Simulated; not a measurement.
# ZnCa2N2, PBEsol: a self-consistent calculation at fixed positions

Program: an electronic-structure code (development build), plane waves with its own PAW datasets. The cell is strained, with displaced atoms. It was generated, and needn't be a real material.

## Input

Lengths are in Å, energies in eV and positions fractional. Keys for the starting density, mixing and convergence are left out.

```yaml
crystal:
  lattice:
    - [0.00643, 3.650233, 0.04485]
    - [3.599215, 0.00643, -0.032908]
    - [1.860945, 1.749118, -6.275969]
  atoms:
    - { symbol: Zn, position: [0.003281, 0.997833, 0.000975] }
    - { symbol: Ca, position: [0.329497, 0.334087, 0.325318] }
    - { symbol: Ca, position: [0.668337, 0.664926, 0.667059] }
    - { symbol: "N", position: [0.150069, 0.150666, 0.712812] }
    - { symbol: "N", position: [0.862405, 0.860665, 0.285376] }
kpoints:
  mp_grid: { grid: [5, 5, 3], shift: [0.0, 0.0, 0.5] }
magnetization:
  spin_polarized: false
scf:
  occupations: { method: cold, width: 0.0159 }
  lower_state_search: "off"
hamiltonian:
  pseudopotentials: { kind: paw }
  xc: pbesol
basis:
  ecutwfc: 420
```

## Result

- Free energy: -7629.1618 eV per cell, -1525.8324 eV per atom (its zero depends on the PAW datasets)
- Energy extrapolated to zero smearing: -7629.1618 eV per cell
- Valence electrons: 42
- k-points at the start of the run: 38
- Spin: not polarised

Electrons near each atom are the smooth valence density's integral over a sphere (radii in Å: Zn 1.40, Ca 1.40, N 1.02). The spheres may overlap, only waves up to 11 Å⁻¹ are summed, and the values aren't ionic charges.

| Atom | Electrons |
|---|---|
| Zn 1 | 12.13 |
| Ca 2 | 8.57 |
| Ca 3 | 8.57 |
| N 4 | 4.79 |
| N 5 | 4.81 |

Long-wave Fourier components of the smooth valence density, as the integral over the cell of the density times exp(-iG·r), in electrons:

| h k l | d, Å | Re | Im |
|---|---|---|---|
| 0 0 1 | 6.280 | 0.57 | -0.26 |
| 1 0 0 | 3.528 | 7.85 | -0.42 |
| 1 0 1 | 3.481 | 7.20 | -0.62 |
| 0 1 1 | 3.477 | 7.51 | -0.26 |
| 0 1 0 | 3.443 | 7.45 | -0.06 |
| 0 0 2 | 3.140 | -4.57 | -0.49 |
| 1 0 -1 | 2.785 | 12.7 | -0.03 |
| 0 1 2 | 2.754 | 12.7 | 0.68 |
| 1 0 2 | 2.717 | 12.5 | 0.46 |
| 0 1 -1 | 2.704 | 12.5 | 0.18 |
| 1 1 1 | 2.567 | 23.2 | -0.19 |
| 1 -1 0 | 2.557 | 23.1 | -0.25 |
| 1 -1 -1 | 2.394 | 1.49 | -0.09 |
| 1 1 0 | 2.380 | 1.29 | 0.01 |

This state isn't known to be the ground state.
